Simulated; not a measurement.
# Ni4F8, r2SCAN +U: a self-consistent calculation at fixed positions

Program: an electronic-structure code (development build), plane waves with its own PAW datasets. The cell matches entry 9009077 of the Crystallography Open Database, at 0.965 times its volume per atom.

## Input

Lengths are in Å, energies in eV and positions fractional. Keys for the starting density, mixing and convergence are left out.

```yaml
crystal:
  lattice:
    - [9.19029947, 0.0, 0.0]
    - [0.0, 4.59514974, 0.0]
    - [0.0, 0.0, 3.04683347]
  atoms:
    - { symbol: Ni, position: [0.0, 0.0, 0.0] }
    - { symbol: Ni, position: [0.5, 0.0, 0.0] }
    - { symbol: Ni, position: [0.25, 0.5, 0.5] }
    - { symbol: Ni, position: [0.75, 0.5, 0.5] }
    - { symbol: F, position: [0.151, 0.302, 0.0] }
    - { symbol: F, position: [0.651, 0.302, 0.0] }
    - { symbol: F, position: [0.099, 0.802, 0.5] }
    - { symbol: F, position: [0.599, 0.802, 0.5] }
    - { symbol: F, position: [0.349, 0.698, 0.0] }
    - { symbol: F, position: [0.849, 0.698, 0.0] }
    - { symbol: F, position: [0.401, 0.198, 0.5] }
    - { symbol: F, position: [0.901, 0.198, 0.5] }
kpoints:
  mp_grid: { grid: [2, 4, 6], shift: [0.0, 0.5, 0.5] }
magnetization:
  spin_polarized: true
scf:
  occupations: { method: fermi_dirac }
hamiltonian:
  pseudopotentials: { kind: paw }
  xc: r2scan
  hubbard:
    projectors: all-electron-ortho-atomic
    sites: [{ species: Ni, l: d, u_eff: 6.21 }]
basis:
  ecutwfc: 500
```

## Result

- Free energy: -29860.6152 eV per cell, -2488.3846 eV per atom (its zero depends on the PAW datasets)
- Energy extrapolated to zero smearing: -29860.6152 eV per cell
- Valence electrons: 128
- k-points at the start of the run: 24 (the crystal's symmetry wasn't imposed)
- Spin: collinear
- Total spin moment of the cell: about 0.0 μB

Electrons near each atom are the smooth valence density's integral over a sphere (radii in Å: Ni 1.38, F 0.96). The spheres may overlap, only waves up to 11 Å⁻¹ are summed, and the values aren't ionic charges. The spin moments are the program's own, from other spheres that don't overlap.

| Atom | Electrons | Spin moment, μB |
|---|---|---|
| Ni 1 | 17.68 | -1.78 |
| Ni 2 | 17.68 | -1.78 |
| Ni 3 | 17.68 | 1.78 |
| Ni 4 | 17.68 | 1.78 |
| F 5 | 6.79 | 0.02 |
| F 6 | 6.79 | 0.02 |
| F 7 | 6.79 | -0.02 |
| F 8 | 6.79 | -0.02 |
| F 9 | 6.79 | 0.02 |
| F 10 | 6.79 | 0.02 |
| F 11 | 6.79 | -0.02 |
| F 12 | 6.79 | -0.02 |

Long-wave Fourier components of the smooth valence density, as its integral over the cell times exp(-iG·r), in electrons:

| h k l | d, Å | Re | Im |
|---|---|---|---|
| 2 1 0 | 3.249 | 59.9 | 0.00 |
| 2 -1 0 | 3.249 | 59.9 | 0.00 |
| 0 1 1 | 2.539 | 36.5 | 0.00 |
| 0 1 -1 | 2.539 | 36.5 | 0.00 |
| 2 0 1 | 2.539 | 36.5 | 0.00 |
| 2 0 -1 | 2.539 | 36.5 | 0.00 |
| 0 2 0 | 2.298 | 17.4 | 0.00 |
| 4 0 0 | 2.298 | 17.4 | 0.00 |
| 2 1 1 | 2.223 | -32.0 | 0.00 |
| 2 1 -1 | 2.223 | -32.0 | 0.00 |
| 2 -1 1 | 2.223 | 32.0 | 0.00 |
| 2 -1 -1 | 2.223 | 32.0 | 0.00 |
| 2 2 0 | 2.055 | 19.0 | 0.00 |
| 2 -2 0 | 2.055 | -19.0 | 0.00 |

This state isn't known to be the ground state.
